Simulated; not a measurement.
# F6CuSn, r2SCAN +U: a self-consistent calculation at fixed positions

Program: an electronic-structure code (development build), plane waves with its own PAW datasets. The cell matches entry 1537437 of the Crystallography Open Database, at 1.017 times its volume per atom.

## Input

Lengths are in Å, energies in eV and positions fractional. Keys for the starting density, mixing and convergence are left out.

```yaml
crystal:
  lattice:
    - [2.57930957, 1.48916161, 4.63236959]
    - [-2.57930957, 1.48916161, 4.63236959]
    - [0.0, -2.97833328, 4.63236959]
  atoms:
    - { symbol: F, position: [0.421, 0.809, 0.019] }
    - { symbol: F, position: [0.019, 0.421, 0.809] }
    - { symbol: F, position: [0.809, 0.019, 0.421] }
    - { symbol: F, position: [0.579, 0.191, 0.981] }
    - { symbol: F, position: [0.981, 0.579, 0.191] }
    - { symbol: F, position: [0.191, 0.981, 0.579] }
    - { symbol: Cu, position: [0.5, 0.5, 0.5] }
    - { symbol: Sn, position: [0.0, 0.0, 0.0] }
kpoints:
  mp_grid: { grid: [4, 4, 4], shift: [0.5, 0.5, 0.5] }
magnetization:
  spin_polarized: true
scf:
  occupations: { method: methfessel_paxton, width: 0.0526 }
hamiltonian:
  pseudopotentials: { kind: paw }
  xc: r2scan
  hubbard:
    projectors: all-electron-ortho-atomic
    sites: [{ species: Cu, l: d, u_eff: 1.13 }]
basis:
  ecutwfc: 500
```

## Result

- Free energy: -17527.5329 eV per cell, -2190.9416 eV per atom (its zero depends on the PAW datasets)
- Energy extrapolated to zero smearing: -17527.5329 eV per cell
- Valence electrons: 75
- k-points at the start of the run: 32 (the crystal's symmetry wasn't imposed)
- Spin: collinear
- Total spin moment of the cell: about 1.0 μB

Electrons near each atom are the smooth valence density's integral over a sphere (radii in Å: F 0.96, Cu 1.40, Sn 1.40). The spheres may overlap, only waves up to 11 Å⁻¹ are summed, and the values aren't ionic charges. The spin moments are the program's own, from other spheres that don't overlap.

| Atom | Electrons | Spin moment, μB |
|---|---|---|
| F 1 | 6.73 | 0.02 |
| F 2 | 6.71 | 0.06 |
| F 3 | 6.73 | 0.02 |
| F 4 | 6.73 | 0.02 |
| F 5 | 6.71 | 0.06 |
| F 6 | 6.73 | 0.02 |
| Cu 7 | 17.47 | 0.81 |
| Sn 8 | 12.88 | 0.00 |

Eigenvalues of the Hubbard occupation matrices (spin up; spin down):

- Cu 7 3d: 0.99 0.99 0.99 0.99 0.99; 0.21 0.99 0.99 0.99 1.00

Long-wave Fourier components of the smooth valence density, as its integral over the cell times exp(-iG·r), in electrons:

| h k l | d, Å | Re | Im |
|---|---|---|---|
| 1 1 1 | 4.632 | -5.72 | 0.00 |
| 0 0 1 | 4.253 | -0.07 | 0.00 |
| 1 0 0 | 4.253 | -0.10 | 0.00 |
| 0 1 1 | 3.758 | 20.7 | 0.00 |
| 1 0 1 | 3.758 | 20.7 | 0.00 |
| 1 1 0 | 3.758 | 20.7 | 0.00 |
| 1 1 2 | 2.743 | 24.6 | 0.00 |
| 1 2 1 | 2.743 | 24.7 | 0.00 |
| 2 1 1 | 2.743 | 24.8 | 0.00 |
| 1 -1 0 | 2.579 | 7.10 | 0.00 |
| 0 1 -1 | 2.579 | 7.11 | 0.00 |
| 1 0 -1 | 2.579 | 7.13 | 0.00 |
| 1 2 2 | 2.360 | -10.7 | 0.00 |
| 2 1 2 | 2.360 | -10.8 | 0.00 |

This state isn't known to be the ground state.
